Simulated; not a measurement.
# ClSi, r2SCAN50: a self-consistent calculation at fixed positions

Program: an electronic-structure code (development build), plane waves with its own PAW datasets. The cell is a known structure type with other elements put in, then strained and with its atoms displaced. It was generated, and needn't be a real material.

## Input

Lengths are in Å, energies in eV and positions fractional. Keys for the starting density, mixing and convergence are left out.

```yaml
crystal:
  lattice:
    - [0.030309, 2.728582, 2.704021]
    - [2.639565, -0.014849, 2.749179]
    - [2.646518, 2.780693, -0.021802]
  atoms:
    - { symbol: Cl, position: [0.994541, 0.000977, 0.991941] }
    - { symbol: Si, position: [0.427956, 0.521581, 0.504026] }
kpoints:
  mp_grid: { grid: [4, 3, 3], shift: [0, 0, 0] }
magnetization:
  spin_polarized: false
scf:
  occupations: { method: fermi_dirac }
hamiltonian:
  pseudopotentials: { kind: paw }
  xc: r2scan50
basis:
  ecutwfc: 500
```

## Result

The hybrid ran on the mesh above. Its free energy and density were then corrected to a 6×6×6 mesh, by adding the change that an r2SCAN run showed between the two meshes.

- Free energy: -1719.6350 eV per cell, -859.8175 eV per atom (its zero depends on the PAW datasets)
- Valence electrons: 11
- k-points at the start of the run: 19
- Spin: not polarised

Electrons near each atom are the smooth valence density's integral over a sphere (radii in Å: Cl 1.28, Si 1.40). The spheres may overlap, only waves up to 11 Å⁻¹ are summed, and the values aren't ionic charges.

| Atom | Electrons |
|---|---|
| Cl 1 | 6.24 |
| Si 2 | 2.78 |

Long-wave Fourier components of the smooth valence density, as its integral over the cell times exp(-iG·r), in electrons:

| h k l | d, Å | Re | Im |
|---|---|---|---|
| 0 0 1 | 3.156 | 2.56 | 0.20 |
| 0 1 0 | 3.145 | 2.59 | 0.11 |
| 1 1 1 | 3.125 | 2.63 | 0.00 |
| 1 0 0 | 3.078 | 2.65 | -0.28 |
| 1 0 1 | 2.761 | 3.71 | 0.53 |
| 1 1 0 | 2.737 | 3.65 | 0.27 |
| 0 1 1 | 2.628 | 3.36 | 0.06 |
| 0 1 -1 | 1.968 | 1.35 | -0.08 |
| 2 1 1 | 1.921 | 1.16 | 0.10 |
| 1 1 2 | 1.917 | 1.15 | 0.15 |
| 1 2 1 | 1.904 | 1.10 | 0.08 |
| 1 -1 0 | 1.890 | 1.09 | 0.00 |
| 1 0 -1 | 1.887 | 1.08 | -0.06 |
| 1 0 2 | 1.672 | 0.65 | 0.16 |

This state isn't known to be the ground state.
